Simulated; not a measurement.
# Sn2C2MgSi, PBE: a self-consistent calculation at fixed positions

Program: an electronic-structure code (development build), plane waves with its own PAW datasets. The cell is a crystal's, with a point defect. It was generated, and needn't be a real material.

## Input

Lengths are in Å, energies in eV and positions fractional. Keys for the starting density, mixing and convergence are left out.

```yaml
crystal:
  lattice:
    - [3.82783, 0.065677, -0.014552]
    - [-1.857037, 3.48405, -0.041968]
    - [-0.025067, -0.097948, 6.765766]
  atoms:
    - { symbol: Sn, position: [0.336013, 0.674531, 0.375373] }
    - { symbol: Sn, position: [0.667089, 0.333893, 0.599998] }
    - { symbol: C, position: [0.309436, 0.67465, 0.745703] }
    - { symbol: C, position: [0.741036, 0.361967, 0.28515] }
    - { symbol: Mg, position: [0.993484, 0.980852, 0.992763] }
    - { symbol: Si, position: [0.999447, 0.051594, 0.35769] }
kpoints:
  mp_grid: { grid: [5, 5, 3], shift: [0.0, 0.0, 0.0] }
magnetization:
  spin_polarized: false
scf:
  occupations: { method: cold, width: 0.0117 }
  lower_state_search: "off"
hamiltonian:
  pseudopotentials: { kind: paw }
  xc: pbe
total_charge: 1
basis:
  ecutwfc: 420
```

## Result

- Free energy: -15108.1427 eV per cell, -2518.0238 eV per atom (its zero depends on the PAW datasets)
- Energy extrapolated to zero smearing: -15108.1426 eV per cell
- Valence electrons: 49
- k-points at the start of the run: 38
- Spin: not polarised

Electrons near each atom are the smooth valence density's integral over a sphere (radii in Å: Sn 1.40, C 1.06, Mg 1.40, Si 1.40). The spheres may overlap, only waves up to 11 Å⁻¹ are summed, and the values aren't ionic charges.

| Atom | Electrons |
|---|---|
| Sn 1 | 13.08 |
| Sn 2 | 12.50 |
| C 3 | 3.33 |
| C 4 | 3.77 |
| Mg 5 | 8.66 |
| Si 6 | 4.46 |

Long-wave Fourier components of the smooth valence density, as its integral over the cell times exp(-iG·r), in electrons:

| h k l | d, Å | Re | Im |
|---|---|---|---|
| 0 0 1 | 6.764 | -12.5 | -3.36 |
| 0 1 0 | 3.514 | -2.78 | 0.98 |
| 1 0 0 | 3.408 | -1.27 | 0.56 |
| 0 0 2 | 3.382 | 4.79 | 3.53 |
| 1 -1 0 | 3.315 | -3.89 | -0.15 |
| 0 1 -1 | 3.155 | 7.75 | 2.07 |
| 0 1 1 | 3.083 | 17.9 | 2.09 |
| 1 0 -1 | 3.068 | 17.4 | -0.13 |
| 1 0 1 | 3.020 | 8.07 | -1.69 |
| 1 -1 1 | 2.985 | 19.0 | 0.49 |
| 1 -1 -1 | 2.968 | 7.06 | 0.03 |
| 0 1 -2 | 2.472 | 17.9 | -2.00 |
| 1 0 -2 | 2.425 | -4.42 | 1.27 |
| 0 1 2 | 2.403 | -3.65 | -0.57 |

This state isn't known to be the ground state.
